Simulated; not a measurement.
# PSe, PBE: a self-consistent calculation at fixed positions

Program: an electronic-structure code (development build), plane waves with its own PAW datasets. The cell is a known structure type with other elements put in, at an estimated volume. It was generated, and needn't be a real material.

## Input

Lengths are in Å, energies in eV and positions fractional. Keys for the starting density, mixing and convergence are left out.

```yaml
crystal:
  lattice:
    - [0.0, 2.789078, 2.789078]
    - [2.789078, 0.0, 2.789078]
    - [2.789078, 2.789078, 0.0]
  atoms:
    - { symbol: P, position: [0.5, 0.5, 0.5] }
    - { symbol: Se, position: [0.0, 0.0, 0.0] }
kpoints:
  mp_grid: { grid: [6, 6, 6], shift: [0.0, 0.0, 0.0] }
magnetization:
  spin_polarized: false
scf:
  occupations: { method: fermi_dirac }
  lower_state_search: "off"
hamiltonian:
  pseudopotentials: { kind: paw }
  xc: pbe
basis:
  ecutwfc: 420
```

## Result

- Free energy: -6224.0428 eV per cell, -3112.0214 eV per atom (its zero depends on the PAW datasets)
- Energy extrapolated to zero smearing: -6224.0242 eV per cell
- Valence electrons: 21
- k-points at the start of the run: 16
- Spin: not polarised

Electrons near each atom are the smooth valence density's integral over a sphere (radii in Å: P 1.39, Se 1.40). The spheres may overlap, only waves up to 11 Å⁻¹ are summed, and the values aren't ionic charges.

| Atom | Electrons |
|---|---|
| P 1 | 4.03 |
| Se 2 | 14.73 |

Long-wave Fourier components of the smooth valence density, as the integral over the cell of the density times exp(-iG·r), in electrons:

| h k l | d, Å | Re | Im |
|---|---|---|---|
| 0 0 1 | 3.220 | 9.34 | 0.00 |
| 0 1 0 | 3.220 | 9.34 | 0.00 |
| 1 0 0 | 3.220 | 9.34 | 0.00 |
| 1 1 1 | 3.220 | 9.34 | 0.00 |
| 0 1 1 | 2.789 | 11.7 | 0.00 |
| 1 0 1 | 2.789 | 11.7 | 0.00 |
| 1 1 0 | 2.789 | 11.7 | 0.00 |
| 0 1 -1 | 1.972 | 7.91 | 0.00 |
| 1 0 -1 | 1.972 | 7.91 | 0.00 |
| 1 1 2 | 1.972 | 7.91 | 0.00 |
| 1 2 1 | 1.972 | 7.91 | 0.00 |
| 1 -1 0 | 1.972 | 7.91 | 0.00 |
| 2 1 1 | 1.972 | 7.91 | 0.00 |
| 0 1 2 | 1.682 | 6.51 | 0.00 |

This state isn't known to be the ground state.
